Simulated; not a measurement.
# NdCa2Rb, PBE with spin-orbit coupling: a self-consistent calculation at fixed positions

Program: an electronic-structure code (development build), plane waves with its own PAW datasets. The cell is a known structure type with other elements put in, at an estimated volume. It was generated, and needn't be a real material.

## Input

Lengths are in Å, energies in eV and positions fractional. Keys for the starting density, mixing and convergence are left out.

```yaml
crystal:
  lattice:
    - [2.11703011, 3.66679832, 0.0]
    - [-2.11703011, 3.66679832, 0.0]
    - [0.0, -2.44453221, 7.9863688]
  atoms:
    - { symbol: Nd, position: [0.5, 0.5, 0.5], spin: 3, spin_axis: [0.24351, -0.56289, 0.78984] }
    - { symbol: Ca, position: [0.2309, 0.2309, 0.6927] }
    - { symbol: Ca, position: [0.7691, 0.7691, 0.3073] }
    - { symbol: Rb, position: [0.0, 0.0, 0.0] }
kpoints:
  mp_grid: { grid: [5, 5, 3], shift: [0.5, 0.5, 0.0] }
magnetization:
  noncollinear: true
  spin_orbit: true
scf:
  occupations: { method: fermi_dirac }
hamiltonian:
  pseudopotentials: { kind: paw_fr }
  xc: pbe
basis:
  ecutwfc: 420
```

## Result

- Free energy: -14235.7791 eV per cell, -3558.9448 eV per atom (its zero depends on the PAW datasets)
- Energy extrapolated to zero smearing: -14235.6779 eV per cell
- Valence electrons: 43
- k-points at the start of the run: 38
- Spin: spinor wavefunctions
- Total spin moment of the cell: about (0.1, 0.1, 3.9) μB

Electrons near each atom are the smooth valence density's integral over a sphere (radii in Å: Nd 1.40, Ca 1.40, Rb 1.40). The spheres may overlap, only waves up to 11 Å⁻¹ are summed, and the values aren't ionic charges. The spin moments are the program's own, under a smooth weight round each atom that overlaps its neighbours', so an atom can show some of a neighbour's spin and they needn't add up to the total.

| Atom | Electrons | Spin moment (x, y, z), μB |
|---|---|---|
| Nd 1 | 11.87 | 0.04, 0.07, 3.14 |
| Ca 2 | 8.68 | 0.00, 0.00, 0.08 |
| Ca 3 | 8.68 | 0.00, 0.00, 0.08 |
| Rb 4 | 7.52 | 0.00, 0.00, -0.01 |

Long-wave Fourier components of the smooth valence density, as its integral over the cell times exp(-iG·r), in electrons:

| h k l | d, Å | Re | Im |
|---|---|---|---|
| 0 0 1 | 7.986 | -11.0 | 0.00 |
| 0 0 2 | 3.993 | 3.99 | 0.00 |
| 0 1 0 | 3.625 | -1.40 | 0.00 |
| 1 0 0 | 3.625 | -1.40 | 0.00 |
| 1 1 -1 | 3.625 | -1.40 | 0.00 |
| 0 1 -1 | 3.506 | 0.58 | 0.00 |
| 1 0 -1 | 3.506 | 0.58 | 0.00 |
| 1 1 0 | 3.506 | 0.58 | 0.00 |
| 0 1 1 | 3.127 | 21.2 | 0.00 |
| 1 0 1 | 3.127 | 21.2 | 0.00 |
| 1 1 -2 | 3.127 | 21.2 | 0.00 |
| 0 1 -2 | 2.912 | 3.92 | 0.00 |
| 1 0 -2 | 2.912 | 3.92 | 0.00 |
| 1 1 1 | 2.912 | 3.92 | 0.00 |

This state isn't known to be the ground state. An open f shell has many self-consistent states, and a run often ends in a higher one.
